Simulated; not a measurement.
# F6CdTi, r2SCAN +U: a self-consistent calculation at fixed positions

Program: an electronic-structure code (development build), plane waves with its own PAW datasets. The cell is strained, with displaced atoms. It was generated, and needn't be a real material.

## Input

Lengths are in Å, energies in eV and positions fractional. Keys for the starting density, mixing and convergence are left out.

```yaml
crystal:
  lattice:
    - [5.33728, 0.011297, 0.014919]
    - [-2.658856, 4.581344, -0.031495]
    - [-2.652213, 1.498858, 4.665033]
  atoms:
    - { symbol: F, position: [0.436892, 0.969338, 0.227628] }
    - { symbol: F, position: [0.01371, 0.189127, 0.152191] }
    - { symbol: F, position: [0.775886, 0.618782, 0.192766] }
    - { symbol: F, position: [0.609594, 0.045108, 0.802988] }
    - { symbol: F, position: [0.976957, 0.816674, 0.758217] }
    - { symbol: F, position: [0.166967, 0.368773, 0.831273] }
    - { symbol: Cd, position: [0.967703, 0.992949, 0.976172] }
    - { symbol: Ti, position: [0.495436, 0.556523, 0.486594], spin: 1.0 }
kpoints:
  mp_grid: { grid: [4, 4, 4], shift: [0.0, 0.5, 0.5] }
magnetization:
  spin_polarized: true
scf:
  occupations: { method: gaussian, width: 0.116 }
hamiltonian:
  pseudopotentials: { kind: paw }
  xc: r2scan
  hubbard:
    projectors: all-electron-ortho-atomic
    sites: [{ species: Ti, l: d, u_eff: 2.52 }]
    double_counting: amf
basis:
  ecutwfc: 500
```

## Result

- Free energy: -15623.0350 eV per cell, -1952.8794 eV per atom (its zero depends on the PAW datasets)
- Energy extrapolated to zero smearing: -15623.0245 eV per cell
- Valence electrons: 74
- k-points at the start of the run: 32
- Spin: collinear
- Total spin moment of the cell: about 2.0 μB

Electrons near each atom are the smooth valence density's integral over a sphere (radii in Å: F 0.96, Cd 1.40, Ti 1.40). The spheres may overlap, only waves up to 11 Å⁻¹ are summed, and the values aren't ionic charges. The spin moments are the program's own, from other spheres that don't overlap.

| Atom | Electrons | Spin moment, μB |
|---|---|---|
| F 1 | 6.69 | -0.02 |
| F 2 | 7.02 | 0.11 |
| F 3 | 6.77 | 0.05 |
| F 4 | 6.85 | -0.03 |
| F 5 | 6.75 | 0.05 |
| F 6 | 6.86 | 0.09 |
| Cd 7 | 21.82 | 0.17 |
| Ti 8 | 10.17 | 1.12 |

Eigenvalues of the Hubbard occupation matrices (spin up; spin down):

- Ti 8 3d: 0.05 0.06 0.12 0.59 0.99; 0.02 0.04 0.05 0.06 0.12

Long-wave Fourier components of the smooth valence density, as the integral over the cell of the density times exp(-iG·r), in electrons:

| h k l | d, Å | Re | Im |
|---|---|---|---|
| 0 0 1 | 4.680 | 19.6 | 2.18 |
| 1 0 0 | 4.390 | 12.7 | 5.74 |
| 0 1 0 | 4.374 | 16.1 | 2.88 |
| 1 -1 -1 | 4.362 | 12.7 | 2.19 |
| 1 -1 0 | 3.868 | 22.1 | 7.65 |
| 1 0 -1 | 3.861 | 23.7 | -3.39 |
| 0 1 1 | 3.821 | 23.7 | -2.56 |
| 0 1 -1 | 2.802 | 18.9 | -8.52 |
| 1 0 1 | 2.795 | 24.0 | 8.66 |
| 1 -1 -2 | 2.778 | 25.2 | 6.67 |
| 2 -1 -1 | 2.669 | 9.79 | 7.95 |
| 1 1 0 | 2.658 | 4.76 | 0.25 |
| 1 -2 -1 | 2.648 | -0.89 | 4.37 |
| 1 -1 1 | 2.408 | 3.28 | 4.18 |

This state isn't known to be the ground state.
